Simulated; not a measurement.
# CaI2H2Ge2Ga2S2, a composed functional: a self-consistent calculation at fixed positions

Program: an electronic-structure code (development build), plane waves with its own PAW datasets. The cell is a stack of two films. It was generated, and needn't be a real material.

## Input

Lengths are in Å, energies in eV and positions fractional. Keys for the starting density, mixing and convergence are left out.

```yaml
crystal:
  lattice:
    - [7.116319, 0.088101, 0.059629]
    - [0.057963, 4.773841, -0.034165]
    - [0.074249, -0.064661, 8.567474]
  atoms:
    - { symbol: Ca, position: [0.538666, 0.464085, 0.202823] }
    - { symbol: I, position: [0.781178, 0.963579, 0.340324] }
    - { symbol: I, position: [0.303552, 0.984307, 0.073138] }
    - { symbol: H, position: [0.74944, 0.605268, 0.596623] }
    - { symbol: H, position: [0.250535, 0.632993, 0.825407] }
    - { symbol: Ge, position: [0.081469, 0.135668, 0.62131] }
    - { symbol: Ge, position: [0.581254, 0.165542, 0.831087] }
    - { symbol: Ga, position: [0.752678, 0.31709, 0.582916] }
    - { symbol: Ga, position: [0.260249, 0.282715, 0.834892] }
    - { symbol: S, position: [0.400788, 0.678715, 0.603189] }
    - { symbol: S, position: [0.923917, 0.697712, 0.835318] }
kpoints:
  mp_grid: { grid: [3, 4, 2], shift: [0.0, 0.5, 0.5] }
magnetization:
  spin_polarized: false
scf:
  occupations: { method: fermi_dirac, width: 0.0759 }
  lower_state_search: "off"
hamiltonian:
  pseudopotentials: { kind: paw }
  xc: { exchange: slater, correlation: lda }
basis:
  ecutwfc: 420
```

## Result

- Free energy: -34096.6593 eV per cell, -3099.6963 eV per atom (its zero depends on the PAW datasets)
- Energy extrapolated to zero smearing: -34096.6072 eV per cell
- Valence electrons: 112
- k-points at the start of the run: 12
- Spin: not polarised

Electrons near each atom are the smooth valence density's integral over a sphere (radii in Å: Ca 1.40, I 1.40, H 0.66, Ge 1.40, Ga 1.40, S 1.32). The spheres may overlap, only waves up to 11 Å⁻¹ are summed, and the values aren't ionic charges.

| Atom | Electrons |
|---|---|
| Ca 1 | 8.32 |
| I 2 | 15.13 |
| I 3 | 15.19 |
| H 4 | 0.73 |
| H 5 | 0.55 |
| Ge 6 | 12.64 |
| Ge 7 | 12.70 |
| Ga 8 | 12.38 |
| Ga 9 | 12.38 |
| S 10 | 4.98 |
| S 11 | 4.94 |

Long-wave Fourier components of the smooth valence density, as its integral over the cell times exp(-iG·r), in electrons:

| h k l | d, Å | Re | Im |
|---|---|---|---|
| 0 0 1 | 8.566 | -1.17 | 17.9 |
| 1 0 0 | 7.114 | -10.6 | 2.04 |
| 1 0 1 | 5.520 | -5.35 | -19.4 |
| 1 0 -1 | 5.427 | -26.7 | -30.9 |
| 0 1 0 | 4.772 | 21.9 | -27.7 |
| 0 0 2 | 4.283 | -9.63 | -4.54 |
| 0 1 -1 | 4.196 | -19.5 | 9.06 |
| 0 1 1 | 4.143 | 27.1 | -4.15 |
| 1 1 0 | 4.009 | 5.48 | -0.36 |
| 1 -1 0 | 3.919 | 7.18 | -7.51 |
| 1 0 2 | 3.698 | -7.51 | -10.4 |
| 1 0 -2 | 3.642 | 17.9 | -2.73 |
| 1 1 -1 | 3.635 | -19.0 | 11.6 |
| 1 1 1 | 3.627 | -16.4 | -2.54 |

This state isn't known to be the ground state.
